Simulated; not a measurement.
# Sr3Tl, r2SCAN: a self-consistent calculation at fixed positions

Program: an electronic-structure code (development build), plane waves with its own PAW datasets. The cell is a known structure type with other elements put in, then strained and with its atoms displaced. It was generated, and needn't be a real material.

## Input

Lengths are in Å, energies in eV and positions fractional. Keys for the starting density, mixing and convergence are left out.

```yaml
crystal:
  lattice:
    - [5.071831, -0.312134, 0.177223]
    - [-0.312134, 5.006965, -0.044132]
    - [0.177223, -0.044132, 5.208049]
  atoms:
    - { symbol: Sr, position: [0.001218, 0.498929, 0.48778] }
    - { symbol: Sr, position: [0.430512, 0.96563, 0.522077] }
    - { symbol: Sr, position: [0.544473, 0.484155, 0.010001] }
    - { symbol: Tl, position: [0.083303, 0.018429, 0.960376] }
kpoints:
  mp_grid: { grid: [4, 4, 4], shift: [0.0, 0.0, 0.5] }
magnetization:
  spin_polarized: false
scf:
  occupations: { method: gaussian, width: 0.0576 }
  lower_state_search: "off"
hamiltonian:
  pseudopotentials: { kind: paw }
  xc: r2scan
basis:
  ecutwfc: 500
```

## Result

- Free energy: -22123.2482 eV per cell, -5530.8120 eV per atom (its zero depends on the PAW datasets)
- Energy extrapolated to zero smearing: -22123.2453 eV per cell
- Valence electrons: 43
- k-points at the start of the run: 32
- Spin: not polarised

Electrons near each atom are the smooth valence density's integral over a sphere (radii in Å: Sr 1.40, Tl 1.40). The spheres may overlap, only waves up to 11 Å⁻¹ are summed, and the values aren't ionic charges.

| Atom | Electrons |
|---|---|
| Sr 1 | 8.11 |
| Sr 2 | 8.18 |
| Sr 3 | 8.09 |
| Tl 4 | 11.46 |

Long-wave Fourier components of the smooth valence density, as its integral over the cell times exp(-iG·r), in electrons:

| h k l | d, Å | Re | Im |
|---|---|---|---|
| 0 0 1 | 5.198 | 2.85 | 2.59 |
| 1 0 0 | 5.034 | 2.70 | -6.31 |
| 0 1 0 | 4.978 | 2.95 | -0.43 |
| 1 -1 0 | 3.779 | 2.00 | -6.74 |
| 1 0 1 | 3.745 | 2.71 | 0.88 |
| 0 1 -1 | 3.615 | 2.68 | -6.17 |
| 0 1 1 | 3.576 | 2.71 | 0.91 |
| 1 0 -1 | 3.500 | -0.31 | -1.15 |
| 1 1 0 | 3.341 | 2.11 | -8.60 |
| 1 -1 1 | 3.146 | 21.1 | -2.49 |
| 1 -1 -1 | 2.974 | 18.3 | -4.42 |
| 1 1 1 | 2.860 | 18.1 | -1.08 |
| 1 1 -1 | 2.764 | 15.0 | -2.72 |
| 0 0 2 | 2.599 | 16.4 | 1.84 |

This state isn't known to be the ground state.
